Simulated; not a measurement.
# La2Rh4, a composed functional: a self-consistent calculation at fixed positions

Program: an electronic-structure code (development build), plane waves with its own PAW datasets. The cell is a known structure type with other elements put in, then strained and with its atoms displaced. It was generated, and needn't be a real material.

## Input

Lengths are in Å, energies in eV and positions fractional. Keys for the starting density, mixing and convergence are left out.

```yaml
crystal:
  lattice:
    - [-0.072211, 3.783125, 3.81342]
    - [3.838322, -0.0798, 3.821009]
    - [3.777136, 3.729529, -0.018614]
  atoms:
    - { symbol: La, position: [0.031951, 0.007181, 0.965744] }
    - { symbol: La, position: [0.321387, 0.240093, 0.202563] }
    - { symbol: Rh, position: [0.638089, 0.600911, 0.62767] }
    - { symbol: Rh, position: [0.114985, 0.693485, 0.605836] }
    - { symbol: Rh, position: [0.60001, 0.645149, 0.126501] }
    - { symbol: Rh, position: [0.642633, 0.124428, 0.594087] }
kpoints:
  mp_grid: { grid: [2, 2, 3], shift: [0, 0, 0] }
magnetization:
  spin_polarized: false
scf:
  occupations: { method: fermi_dirac }
hamiltonian:
  pseudopotentials: { kind: paw }
  xc:
    exchange: pbe
    correlation: pbe
    exx: [{ coeff: 0.346, omega: 0.494 }, { coeff: 0.127 }]
basis:
  ecutwfc: 420
```

## Result

The hybrid ran on the mesh above. Its free energy and density were then corrected to a 4×4×4 mesh, by adding the change that a PBE run showed between the two meshes.

- Free energy: -38136.9278 eV per cell, -6356.1546 eV per atom (its zero depends on the PAW datasets)
- Valence electrons: 90
- k-points at the start of the run: 8
- Spin: not polarised

Electrons near each atom are the smooth valence density's integral over a sphere (radii in Å: La 1.40, Rh 1.40). The spheres may overlap, only waves up to 11 Å⁻¹ are summed, and the values aren't ionic charges.

| Atom | Electrons |
|---|---|
| La 1 | 8.33 |
| La 2 | 8.36 |
| Rh 3 | 16.44 |
| Rh 4 | 16.46 |
| Rh 5 | 16.45 |
| Rh 6 | 16.47 |

Long-wave Fourier components of the smooth valence density, as the integral over the cell of the density times exp(-iG·r), in electrons:

| h k l | d, Å | Re | Im |
|---|---|---|---|
| 0 1 0 | 4.470 | -7.42 | 15.3 |
| 1 0 0 | 4.458 | -14.7 | 12.8 |
| 0 0 1 | 4.376 | -13.6 | 11.2 |
| 1 1 1 | 4.347 | -13.6 | -10.8 |
| 0 1 1 | 3.842 | -2.69 | -0.69 |
| 1 1 0 | 3.826 | 7.48 | -0.13 |
| 1 0 1 | 3.794 | -4.34 | 0.67 |
| 1 -1 0 | 2.748 | 6.69 | -5.29 |
| 1 0 -1 | 2.715 | 4.96 | -8.19 |
| 1 2 1 | 2.707 | 4.43 | -10.4 |
| 0 1 -1 | 2.704 | 4.82 | -2.04 |
| 2 1 1 | 2.685 | 5.73 | 1.22 |
| 1 1 2 | 2.654 | 5.52 | 2.23 |
| 1 -1 -1 | 2.336 | 11.4 | 15.1 |

This state isn't known to be the ground state.
